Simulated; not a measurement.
# Ni4Yb2, PBE: a self-consistent calculation at fixed positions

Program: an electronic-structure code (development build), plane waves with its own PAW datasets. The cell is a known structure type with other elements put in, at an estimated volume. It was generated, and needn't be a real material.

## Input

Lengths are in Å, energies in eV and positions fractional. Keys for the starting density, mixing and convergence are left out.

```yaml
crystal:
  lattice:
    - [0.0, 3.543144, 3.543144]
    - [3.543144, 0.0, 3.543144]
    - [3.543144, 3.543144, 0.0]
  atoms:
    - { symbol: Ni, position: [0.625, 0.625, 0.625] }
    - { symbol: Ni, position: [0.125, 0.625, 0.625] }
    - { symbol: Ni, position: [0.625, 0.625, 0.125] }
    - { symbol: Ni, position: [0.625, 0.125, 0.625] }
    - { symbol: Yb, position: [0.0, 0.0, 0.0] }
    - { symbol: Yb, position: [0.25, 0.25, 0.25] }
kpoints:
  mp_grid: { grid: [5, 5, 5], shift: [0.0, 0.0, 0.0] }
magnetization:
  spin_polarized: false
scf:
  occupations: { method: cold, width: 0.2259 }
  lower_state_search: "off"
hamiltonian:
  pseudopotentials: { kind: paw }
  xc: pbe
basis:
  ecutwfc: 420
```

## Result

- Free energy: -50950.4583 eV per cell, -8491.7431 eV per atom (its zero depends on the PAW datasets)
- Energy extrapolated to zero smearing: -50950.6277 eV per cell
- Valence electrons: 120
- k-points at the start of the run: 10
- Spin: not polarised

Electrons near each atom are the smooth valence density's integral over a sphere (radii in Å: Ni 1.38, Yb 1.40). The spheres may overlap, only waves up to 11 Å⁻¹ are summed, and the values aren't ionic charges.

| Atom | Electrons |
|---|---|
| Ni 1 | 17.78 |
| Ni 2 | 17.78 |
| Ni 3 | 17.78 |
| Ni 4 | 17.78 |
| Yb 5 | 22.13 |
| Yb 6 | 22.13 |

Long-wave Fourier components of the smooth valence density, as its integral over the cell times exp(-iG·r), in electrons:

| h k l | d, Å | Re | Im |
|---|---|---|---|
| 0 0 1 | 4.091 | -2.60 | 2.60 |
| 0 1 0 | 4.091 | -2.60 | 2.60 |
| 1 0 0 | 4.091 | -2.60 | 2.60 |
| 1 1 1 | 4.091 | -2.60 | -2.60 |
| 0 1 -1 | 2.505 | 29.1 | 0.00 |
| 1 0 -1 | 2.505 | 29.1 | 0.00 |
| 1 1 2 | 2.505 | 29.1 | 0.00 |
| 1 2 1 | 2.505 | 29.1 | 0.00 |
| 1 -1 0 | 2.505 | 29.1 | 0.00 |
| 2 1 1 | 2.505 | 29.1 | 0.00 |
| 0 1 2 | 2.137 | 28.3 | 28.3 |
| 0 2 1 | 2.137 | 28.3 | 28.3 |
| 1 0 2 | 2.137 | 28.3 | 28.3 |
| 1 1 -1 | 2.137 | 28.3 | -28.3 |

This state isn't known to be the ground state.
